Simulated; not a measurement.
# Co2Se8Ge2K2, r2SCAN: a self-consistent calculation at fixed positions

Program: an electronic-structure code (development build), plane waves with its own PAW datasets. The cell is a known structure type with other elements put in, then strained and with its atoms displaced. It was generated, and needn't be a real material.

## Input

Lengths are in Å, energies in eV and positions fractional. Keys for the starting density, mixing and convergence are left out.

```yaml
crystal:
  lattice:
    - [6.579494, 0.304855, 0.00049]
    - [0.313003, 6.884007, -0.034984]
    - [-2.697943, -0.167648, 8.268356]
  atoms:
    - { symbol: Co, position: [0.190694, 0.022888, 0.553344] }
    - { symbol: Co, position: [0.75328, 0.526552, 0.442781] }
    - { symbol: Se, position: [0.998743, 0.281825, 0.29963] }
    - { symbol: Se, position: [0.984672, 0.764945, 0.692228] }
    - { symbol: Se, position: [0.033671, 0.258042, 0.760386] }
    - { symbol: Se, position: [0.999884, 0.760724, 0.295765] }
    - { symbol: Se, position: [0.445107, 0.534083, 0.14652] }
    - { symbol: Se, position: [0.621731, 0.057731, 0.851474] }
    - { symbol: Se, position: [0.588868, 0.105098, 0.437649] }
    - { symbol: Se, position: [0.439485, 0.548922, 0.598613] }
    - { symbol: Ge, position: [0.219688, 0.527384, 0.3066] }
    - { symbol: Ge, position: [0.776613, 0.049459, 0.666421] }
    - { symbol: K, position: [0.252821, 0.998974, 0.032606] }
    - { symbol: K, position: [0.752553, 0.506464, 0.960076] }
kpoints:
  mp_grid: { grid: [3, 3, 2], shift: [0.0, 0.5, 0.5] }
magnetization:
  spin_polarized: false
scf:
  occupations: { method: methfessel_paxton, width: 0.2897 }
  lower_state_search: "off"
hamiltonian:
  pseudopotentials: { kind: paw }
  xc: r2scan
basis:
  ecutwfc: 500
```

## Result

- Free energy: -65777.3134 eV per cell, -4698.3795 eV per atom (its zero depends on the PAW datasets)
- Energy extrapolated to zero smearing: -65777.3000 eV per cell
- Valence electrons: 208
- k-points at the start of the run: 9
- Spin: not polarised

Electrons near each atom are the smooth valence density's integral over a sphere (radii in Å: Co 1.39, Se 1.40, Ge 1.40, K 1.40). The spheres may overlap, only waves up to 11 Å⁻¹ are summed, and the values aren't ionic charges.

| Atom | Electrons |
|---|---|
| Co 1 | 15.81 |
| Co 2 | 15.85 |
| Se 3 | 15.00 |
| Se 4 | 15.00 |
| Se 5 | 15.08 |
| Se 6 | 15.28 |
| Se 7 | 15.02 |
| Se 8 | 15.15 |
| Se 9 | 15.29 |
| Se 10 | 14.84 |
| Ge 11 | 13.53 |
| Ge 12 | 14.03 |
| K 13 | 7.84 |
| K 14 | 7.85 |

Long-wave Fourier components of the smooth valence density, as its integral over the cell times exp(-iG·r), in electrons:

| h k l | d, Å | Re | Im |
|---|---|---|---|
| 0 0 1 | 8.268 | -47.2 | 2.58 |
| 0 1 0 | 6.862 | -4.61 | -7.50 |
| 1 0 0 | 6.239 | 18.1 | 7.10 |
| 1 0 -1 | 5.939 | 6.74 | -3.94 |
| 0 1 -1 | 5.307 | -10.1 | -40.9 |
| 0 1 1 | 5.254 | 7.22 | 38.5 |
| 1 1 0 | 4.822 | 16.6 | 8.01 |
| 1 1 -1 | 4.698 | -3.70 | -3.90 |
| 1 -1 0 | 4.434 | 2.48 | 0.99 |
| 1 0 1 | 4.373 | -28.6 | -2.34 |
| 1 -1 -1 | 4.308 | 2.27 | 7.68 |
| 0 0 2 | 4.134 | -18.3 | 3.16 |
| 1 0 -2 | 4.073 | -19.6 | -4.45 |
| 1 1 1 | 3.781 | -6.20 | -4.28 |

This state isn't known to be the ground state.
